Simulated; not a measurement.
# O3TiBa, r2SCAN: a self-consistent calculation at fixed positions

Program: an electronic-structure code (development build), plane waves with its own PAW datasets. The cell matches entry 1542189 of the Crystallography Open Database, at 1.050 times its volume per atom.

## Input

Lengths are in Å, energies in eV and positions fractional. Keys for the starting density, mixing and convergence are left out.

```yaml
crystal:
  lattice:
    - [4.14911749, 0.0, 0.0]
    - [0.0, 4.14911749, 0.0]
    - [0.0, 0.0, 4.14911749]
  atoms:
    - { symbol: O, position: [0.0, 0.0, 0.5] }
    - { symbol: O, position: [0.5, 0.0, 0.0] }
    - { symbol: O, position: [0.0, 0.5, 0.0] }
    - { symbol: Ti, position: [0.5, 0.5, 0.5] }
    - { symbol: Ba, position: [0.0, 0.0, 0.0] }
kpoints:
  mp_grid: { grid: [4, 4, 4], shift: [0.5, 0.5, 0.5] }
magnetization:
  spin_polarized: false
scf:
  occupations: { method: fermi_dirac }
  lower_state_search: "off"
hamiltonian:
  pseudopotentials: { kind: paw }
  xc: r2scan
basis:
  ecutwfc: 500
```

## Result

- Free energy: -10165.4608 eV per cell, -2033.0922 eV per atom (its zero depends on the PAW datasets)
- Energy extrapolated to zero smearing: -10165.2822 eV per cell
- Valence electrons: 40
- k-points at the start of the run: 4
- Spin: not polarised

Electrons near each atom are the smooth valence density's integral over a sphere (radii in Å: O 0.95, Ti 1.40, Ba 1.40). The spheres may overlap, only waves up to 11 Å⁻¹ are summed, and the values aren't ionic charges.

| Atom | Electrons |
|---|---|
| O 1 | 5.71 |
| O 2 | 5.71 |
| O 3 | 5.71 |
| Ti 4 | 10.24 |
| Ba 5 | 8.43 |

Long-wave Fourier components of the smooth valence density, as its integral over the cell times exp(-iG·r), in electrons:

| h k l | d, Å | Re | Im |
|---|---|---|---|
| 0 0 1 | 4.149 | 2.02 | 0.00 |
| 0 1 0 | 4.149 | 2.02 | 0.00 |
| 1 0 0 | 4.149 | 2.02 | 0.00 |
| 0 1 1 | 2.934 | 5.97 | 0.00 |
| 0 1 -1 | 2.934 | 5.97 | 0.00 |
| 1 0 1 | 2.934 | 5.97 | 0.00 |
| 1 0 -1 | 2.934 | 5.97 | 0.00 |
| 1 1 0 | 2.934 | 5.97 | 0.00 |
| 1 -1 0 | 2.934 | 5.97 | 0.00 |
| 1 1 1 | 2.396 | -15.3 | 0.00 |
| 1 1 -1 | 2.396 | -15.3 | 0.00 |
| 1 -1 1 | 2.396 | -15.3 | 0.00 |
| 1 -1 -1 | 2.396 | -15.3 | 0.00 |
| 0 0 2 | 2.075 | 16.0 | 0.00 |

This state isn't known to be the ground state.
